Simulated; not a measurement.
# F2Sr2Se2Pb2, a composed functional: a self-consistent calculation at fixed positions

Program: an electronic-structure code (development build), plane waves with its own PAW datasets. The cell is a known structure type with other elements put in, then strained and with its atoms displaced. It was generated, and needn't be a real material.

## Input

Lengths are in Å, energies in eV and positions fractional. Keys for the starting density, mixing and convergence are left out.

```yaml
crystal:
  lattice:
    - [4.378311, -0.01274, 0.02091]
    - [-0.01274, 4.375606, 0.029201]
    - [0.045505, 0.063548, 9.581677]
  atoms:
    - { symbol: F, position: [0.227077, 0.739713, 0.490994] }
    - { symbol: F, position: [0.771844, 0.273857, 0.5012] }
    - { symbol: Sr, position: [0.283144, 0.263707, 0.173678] }
    - { symbol: Sr, position: [0.763718, 0.730096, 0.825519] }
    - { symbol: Se, position: [0.247692, 0.237573, 0.673001] }
    - { symbol: Se, position: [0.739947, 0.743256, 0.321667] }
    - { symbol: Pb, position: [0.257465, 0.784105, 0.006454] }
    - { symbol: Pb, position: [0.726096, 0.258679, 0.993936] }
kpoints:
  mp_grid: { grid: [4, 4, 2], shift: [0.5, 0.0, 0.0] }
magnetization:
  spin_polarized: false
scf:
  occupations: { method: fermi_dirac }
  lower_state_search: "off"
hamiltonian:
  pseudopotentials: { kind: paw }
  xc: { exchange: rpw86, correlation: pbe }
basis:
  ecutwfc: 420
```

## Result

- Free energy: -43771.8987 eV per cell, -5471.4873 eV per atom (its zero depends on the PAW datasets)
- Energy extrapolated to zero smearing: -43771.7826 eV per cell
- Valence electrons: 94
- k-points at the start of the run: 16
- Spin: not polarised

Electrons near each atom are the smooth valence density's integral over a sphere (radii in Å: F 0.96, Sr 1.40, Se 1.40, Pb 1.40). The spheres may overlap, only waves up to 11 Å⁻¹ are summed, and the values aren't ionic charges.

| Atom | Electrons |
|---|---|
| F 1 | 6.52 |
| F 2 | 6.52 |
| Sr 3 | 8.41 |
| Sr 4 | 8.37 |
| Se 5 | 14.56 |
| Se 6 | 14.56 |
| Pb 7 | 12.44 |
| Pb 8 | 12.46 |

Long-wave Fourier components of the smooth valence density, as its integral over the cell times exp(-iG·r), in electrons:

| h k l | d, Å | Re | Im |
|---|---|---|---|
| 0 0 1 | 9.581 | 6.62 | -0.58 |
| 0 0 2 | 4.790 | 10.0 | -0.01 |
| 1 0 0 | 4.378 | -1.65 | -0.03 |
| 0 1 0 | 4.375 | -0.68 | -0.16 |
| 0 1 1 | 4.000 | 14.8 | 1.14 |
| 1 0 1 | 3.997 | 7.00 | 2.70 |
| 1 0 -1 | 3.968 | -14.4 | -2.10 |
| 0 1 -1 | 3.960 | -10.9 | -0.98 |
| 0 1 2 | 3.252 | -25.3 | -2.25 |
| 1 0 2 | 3.247 | -26.2 | -0.15 |
| 1 0 -2 | 3.216 | 27.3 | -1.29 |
| 0 1 -2 | 3.209 | 26.0 | 0.63 |
| 0 0 3 | 3.194 | 16.7 | 0.14 |
| 1 -1 0 | 3.104 | 5.05 | -5.43 |

This state isn't known to be the ground state.
